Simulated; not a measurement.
# NiS4Ti2Ge, r2SCAN +U: a self-consistent calculation at fixed positions

Program: an electronic-structure code (development build), plane waves with its own PAW datasets. The cell is a known structure type with other elements put in, at an estimated volume. It was generated, and needn't be a real material.

## Input

Lengths are in Å, energies in eV and positions fractional. Keys for the starting density, mixing and convergence are left out.

```yaml
crystal:
  lattice:
    - [0.0, 5.32375239, 0.0]
    - [5.32375239, 0.0, 0.0]
    - [2.6618767, 2.6618767, -5.26318373]
  atoms:
    - { symbol: Ni, position: [0.0, 0.0, 0.0] }
    - { symbol: S, position: [0.387, 0.387, 0.736] }
    - { symbol: S, position: [0.613, 0.123, 0.264] }
    - { symbol: S, position: [0.877, 0.877, 0.736] }
    - { symbol: S, position: [0.123, 0.613, 0.264] }
    - { symbol: Ti, position: [0.75, 0.25, 0.5] }
    - { symbol: Ti, position: [0.25, 0.75, 0.5] }
    - { symbol: Ge, position: [0.5, 0.5, 0.0] }
kpoints:
  mp_grid: { grid: [4, 4, 4], shift: [0.0, 0.0, 0.5] }
magnetization:
  spin_polarized: true
scf:
  occupations: { method: fermi_dirac }
hamiltonian:
  pseudopotentials: { kind: paw }
  xc: r2scan
  hubbard:
    projectors: all-electron-ortho-atomic
    sites:
      - { species: Ni, l: d, u_eff: 2.55 }
      - { species: Ti, l: d, u_eff: 4.02 }
basis:
  ecutwfc: 500
```

## Result

- Free energy: -18778.4381 eV per cell, -2347.3048 eV per atom (its zero depends on the PAW datasets)
- Energy extrapolated to zero smearing: -18778.4085 eV per cell
- Valence electrons: 80
- k-points at the start of the run: 11
- Spin: collinear
- Total spin moment of the cell: about 2.4 μB

Electrons near each atom are the smooth valence density's integral over a sphere (radii in Å: Ni 1.38, S 1.32, Ti 1.40, Ge 1.40). The spheres may overlap, only waves up to 11 Å⁻¹ are summed, and the values aren't ionic charges. The spin moments are the program's own, from other spheres that don't overlap.

| Atom | Electrons | Spin moment, μB |
|---|---|---|
| Ni 1 | 17.51 | -0.92 |
| S 2 | 5.70 | -0.06 |
| S 3 | 5.70 | -0.06 |
| S 4 | 5.70 | -0.06 |
| S 5 | 5.70 | -0.06 |
| Ti 6 | 11.46 | 1.26 |
| Ti 7 | 11.46 | 1.26 |
| Ge 8 | 13.19 | -0.02 |

Long-wave Fourier components of the smooth valence density, as its integral over the cell times exp(-iG·r), in electrons:

| h k l | d, Å | Re | Im |
|---|---|---|---|
| 0 0 1 | 5.263 | 6.81 | 0.00 |
| 0 1 1 | 4.751 | 3.86 | 0.00 |
| 1 0 1 | 4.751 | 3.86 | 0.00 |
| 0 1 0 | 4.751 | 3.86 | 0.00 |
| 1 0 0 | 4.751 | 3.86 | 0.00 |
| 1 1 1 | 3.764 | 8.56 | 0.00 |
| 1 -1 0 | 3.764 | 8.56 | 0.00 |
| 1 1 2 | 3.062 | 38.4 | -11.2 |
| 1 -1 1 | 3.062 | 38.4 | 11.2 |
| 1 -1 -1 | 3.062 | 38.4 | -11.2 |
| 1 1 0 | 3.062 | 38.4 | 11.2 |
| 0 1 2 | 2.930 | 4.27 | 0.00 |
| 0 1 -1 | 2.930 | 4.27 | 0.00 |
| 1 0 2 | 2.930 | 4.27 | 0.00 |

A later search on this cell and these settings reached a state 2.5 meV per atom lower, so the state above isn't the ground state.
